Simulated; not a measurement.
# Ho2Nb2O8, PBE: a self-consistent calculation at fixed positions

Program: an electronic-structure code (development build), plane waves with its own PAW datasets. The cell is disordered. It was generated, and needn't be a real material.

## Input

Lengths are in Å, energies in eV and positions fractional. Keys for the starting density, mixing and convergence are left out.

```yaml
crystal:
  lattice:
    - [5.142031, -0.733734, 0.388899]
    - [0.554331, 5.586487, 0.501362]
    - [0.412268, 0.360677, 5.345651]
  atoms:
    - { symbol: Ho, position: [0.921426, 0.973391, 0.146293] }
    - { symbol: Ho, position: [0.431983, 0.322829, 0.170747] }
    - { symbol: Nb, position: [0.371271, 0.779874, 0.421492] }
    - { symbol: Nb, position: [0.667658, 0.105736, 0.660073] }
    - { symbol: O, position: [0.796277, 0.618145, 0.957585] }
    - { symbol: O, position: [0.849335, 0.470028, 0.303466] }
    - { symbol: O, position: [0.947112, 0.718742, 0.630055] }
    - { symbol: O, position: [0.180251, 0.173743, 0.68937] }
    - { symbol: O, position: [0.11709, 0.595459, 0.981928] }
    - { symbol: O, position: [0.662985, 0.519481, 0.580726] }
    - { symbol: O, position: [0.145099, 0.46854, 0.713454] }
    - { symbol: O, position: [0.279839, 0.884003, 0.822642] }
kpoints:
  mp_grid: { grid: [4, 3, 4], shift: [0.0, 0.5, 0.5] }
magnetization:
  spin_polarized: false
scf:
  occupations: { method: fermi_dirac }
  lower_state_search: "off"
hamiltonian:
  pseudopotentials: { kind: paw }
  xc: pbe
basis:
  ecutwfc: 420
```

## Result

- Free energy: -36255.5463 eV per cell, -3021.2955 eV per atom (its zero depends on the PAW datasets)
- Energy extrapolated to zero smearing: -36254.8736 eV per cell
- Valence electrons: 116
- k-points at the start of the run: 24
- Spin: not polarised

Electrons near each atom are the smooth valence density's integral over a sphere (radii in Å: Ho 1.40, Nb 1.40, O 0.95). The spheres may overlap, only waves up to 11 Å⁻¹ are summed, and the values aren't ionic charges.

| Atom | Electrons |
|---|---|
| Ho 1 | 19.04 |
| Ho 2 | 19.00 |
| Nb 3 | 11.19 |
| Nb 4 | 11.09 |
| O 5 | 5.44 |
| O 6 | 5.43 |
| O 7 | 5.46 |
| O 8 | 5.46 |
| O 9 | 5.47 |
| O 10 | 5.47 |
| O 11 | 5.47 |
| O 12 | 5.51 |

Long-wave Fourier components of the smooth valence density, as the integral over the cell of the density times exp(-iG·r), in electrons:

| h k l | d, Å | Re | Im |
|---|---|---|---|
| 0 1 0 | 5.551 | 0.92 | 0.23 |
| 0 0 1 | 5.243 | 4.19 | -7.25 |
| 1 0 0 | 5.148 | 2.94 | 0.43 |
| 0 1 1 | 4.182 | -3.89 | -4.73 |
| 1 0 1 | 3.981 | 13.4 | 3.60 |
| 1 -1 0 | 3.893 | 8.19 | -11.9 |
| 1 1 0 | 3.666 | 6.53 | 19.0 |
| 0 1 -1 | 3.525 | 7.83 | -2.91 |
| 1 0 -1 | 3.428 | 5.92 | -6.29 |
| 1 1 1 | 3.369 | 11.7 | 2.61 |
| 1 -1 -1 | 3.135 | 17.8 | 14.1 |
| 1 -1 1 | 3.116 | 11.9 | -23.1 |
| 0 2 0 | 2.776 | 8.16 | 4.13 |
| 1 1 -1 | 2.738 | -8.05 | 27.4 |

This state isn't known to be the ground state. Spin polarisation was switched off, and a magnetic state may lie much lower.
